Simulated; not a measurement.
# Se2KOs, r2SCAN: a self-consistent calculation at fixed positions

Program: an electronic-structure code (development build), plane waves with its own PAW datasets. The cell is a known structure type with other elements put in, at an estimated volume. It was generated, and needn't be a real material.

## Input

Lengths are in Å, energies in eV and positions fractional. Keys for the starting density, mixing and convergence are left out.

```yaml
crystal:
  lattice:
    - [3.761214, 0.0, 0.0]
    - [-1.880607, 3.257307, 0.0]
    - [0.0, -2.171534, 7.332527]
  atoms:
    - { symbol: Se, position: [0.276, 0.552, 0.828] }
    - { symbol: Se, position: [0.724, 0.448, 0.172] }
    - { symbol: K, position: [0.5, 0.0, 0.5] }
    - { symbol: Os, position: [0.0, 0.0, 0.0] }
kpoints:
  mp_grid: { grid: [6, 6, 3], shift: [0.0, 0.5, 0.5] }
magnetization:
  spin_polarized: false
scf:
  occupations: { method: cold, width: 0.1336 }
  lower_state_search: "off"
hamiltonian:
  pseudopotentials: { kind: paw }
  xc: r2scan
basis:
  ecutwfc: 500
```

## Result

- Free energy: -23898.0079 eV per cell, -5974.5020 eV per atom (its zero depends on the PAW datasets)
- Energy extrapolated to zero smearing: -23898.0090 eV per cell
- Valence electrons: 57
- k-points at the start of the run: 33
- Spin: not polarised

Electrons near each atom are the smooth valence density's integral over a sphere (radii in Å: Se 1.40, K 1.40, Os 1.40). The spheres may overlap, only waves up to 11 Å⁻¹ are summed, and the values aren't ionic charges.

| Atom | Electrons |
|---|---|
| Se 1 | 15.30 |
| Se 2 | 15.30 |
| K 3 | 7.89 |
| Os 4 | 14.97 |

Long-wave Fourier components of the smooth valence density, as its integral over the cell times exp(-iG·r), in electrons:

| h k l | d, Å | Re | Im |
|---|---|---|---|
| 0 0 1 | 7.332 | 20.6 | 0.00 |
| 0 0 2 | 3.666 | 2.93 | 0.00 |
| 1 0 0 | 3.222 | 0.73 | 0.00 |
| 1 -1 0 | 3.222 | 0.73 | 0.00 |
| 0 1 -1 | 3.222 | 0.73 | 0.00 |
| 0 1 0 | 3.123 | -6.52 | 0.00 |
| 1 0 -1 | 3.123 | -6.52 | 0.00 |
| 1 -1 1 | 3.123 | -6.52 | 0.00 |
| 0 1 -2 | 2.803 | 29.8 | 0.00 |
| 1 0 1 | 2.803 | 29.7 | 0.00 |
| 1 -1 -1 | 2.803 | 29.7 | 0.00 |
| 0 1 1 | 2.618 | -10.9 | 0.00 |
| 1 0 -2 | 2.618 | -10.9 | 0.00 |
| 1 -1 2 | 2.618 | -10.9 | 0.00 |

This state isn't known to be the ground state.
